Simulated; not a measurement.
# Al11Mn4, PBE: a self-consistent calculation at fixed positions

Program: an electronic-structure code (development build), plane waves with its own PAW datasets. The cell is strained, with displaced atoms. It was generated, and needn't be a real material.

## Input

Lengths are in Å, energies in eV and positions fractional. Keys for the starting density, mixing and convergence are left out.

```yaml
crystal:
  lattice:
    - [5.021205, 0.011864, 0.048177]
    - [-2.256608, 8.384725, -0.021467]
    - [-0.858081, -0.185874, 4.902452]
  atoms:
    - { symbol: Al, position: [0.715551, 0.360548, 0.179198] }
    - { symbol: Al, position: [0.245463, 0.604751, 0.804946] }
    - { symbol: Al, position: [0.997314, 0.990457, 0.999889] }
    - { symbol: Al, position: [0.893623, 0.113686, 0.502223] }
    - { symbol: Al, position: [0.101126, 0.885025, 0.482006] }
    - { symbol: Mn, position: [0.869649, 0.396703, 0.666579] }
    - { symbol: Mn, position: [0.149242, 0.605863, 0.29528] }
    - { symbol: Al, position: [0.194516, 0.335478, 0.056885] }
    - { symbol: Al, position: [0.811596, 0.664133, 0.971916] }
    - { symbol: Al, position: [0.536725, 0.128659, 0.815877] }
    - { symbol: Al, position: [0.462164, 0.872543, 0.153873] }
    - { symbol: Mn, position: [0.409035, 0.13071, 0.303799] }
    - { symbol: Mn, position: [0.630204, 0.858954, 0.701816] }
    - { symbol: Al, position: [0.344274, 0.388303, 0.581645] }
    - { symbol: Al, position: [0.678643, 0.647909, 0.410179] }
kpoints:
  mp_grid: { grid: [4, 2, 4], shift: [0.5, 0.0, 0.0] }
magnetization:
  spin_polarized: false
scf:
  occupations: { method: fermi_dirac }
  lower_state_search: "off"
hamiltonian:
  pseudopotentials: { kind: paw }
  xc: pbe
basis:
  ecutwfc: 420
```

## Result

- Free energy: -21509.6518 eV per cell, -1433.9768 eV per atom (its zero depends on the PAW datasets)
- Energy extrapolated to zero smearing: -21509.5250 eV per cell
- Valence electrons: 93
- k-points at the start of the run: 16
- Spin: not polarised

Electrons near each atom are the smooth valence density's integral over a sphere (radii in Å: Al 1.40, Mn 1.40). The spheres may overlap, only waves up to 11 Å⁻¹ are summed, and the values aren't ionic charges.

| Atom | Electrons |
|---|---|
| Al 1 | 2.56 |
| Al 2 | 2.65 |
| Al 3 | 2.56 |
| Al 4 | 2.39 |
| Al 5 | 2.41 |
| Mn 6 | 14.93 |
| Mn 7 | 14.92 |
| Al 8 | 2.46 |
| Al 9 | 2.59 |
| Al 10 | 2.37 |
| Al 11 | 2.41 |
| Mn 12 | 15.04 |
| Mn 13 | 15.03 |
| Al 14 | 2.51 |
| Al 15 | 2.56 |

Long-wave Fourier components of the smooth valence density, as its integral over the cell times exp(-iG·r), in electrons:

| h k l | d, Å | Re | Im |
|---|---|---|---|
| 0 1 0 | 8.384 | -3.66 | 0.95 |
| 0 0 1 | 4.910 | -16.8 | -1.39 |
| 1 0 0 | 4.784 | -2.94 | 1.61 |
| 1 -1 0 | 4.716 | -23.0 | 1.36 |
| 0 1 -1 | 4.308 | 5.85 | 1.64 |
| 0 2 0 | 4.192 | 3.11 | -0.10 |
| 0 1 1 | 4.170 | -1.08 | 1.86 |
| 1 1 0 | 3.756 | -23.3 | 2.94 |
| 1 0 -1 | 3.754 | 28.7 | -4.05 |
| 1 -1 -1 | 3.675 | 25.7 | -3.72 |
| 1 -2 0 | 3.660 | 36.1 | -4.77 |
| 0 2 -1 | 3.249 | 36.5 | -0.88 |
| 1 1 -1 | 3.222 | -15.1 | 3.42 |
| 1 -1 1 | 3.181 | -8.91 | 4.12 |

This state isn't known to be the ground state.
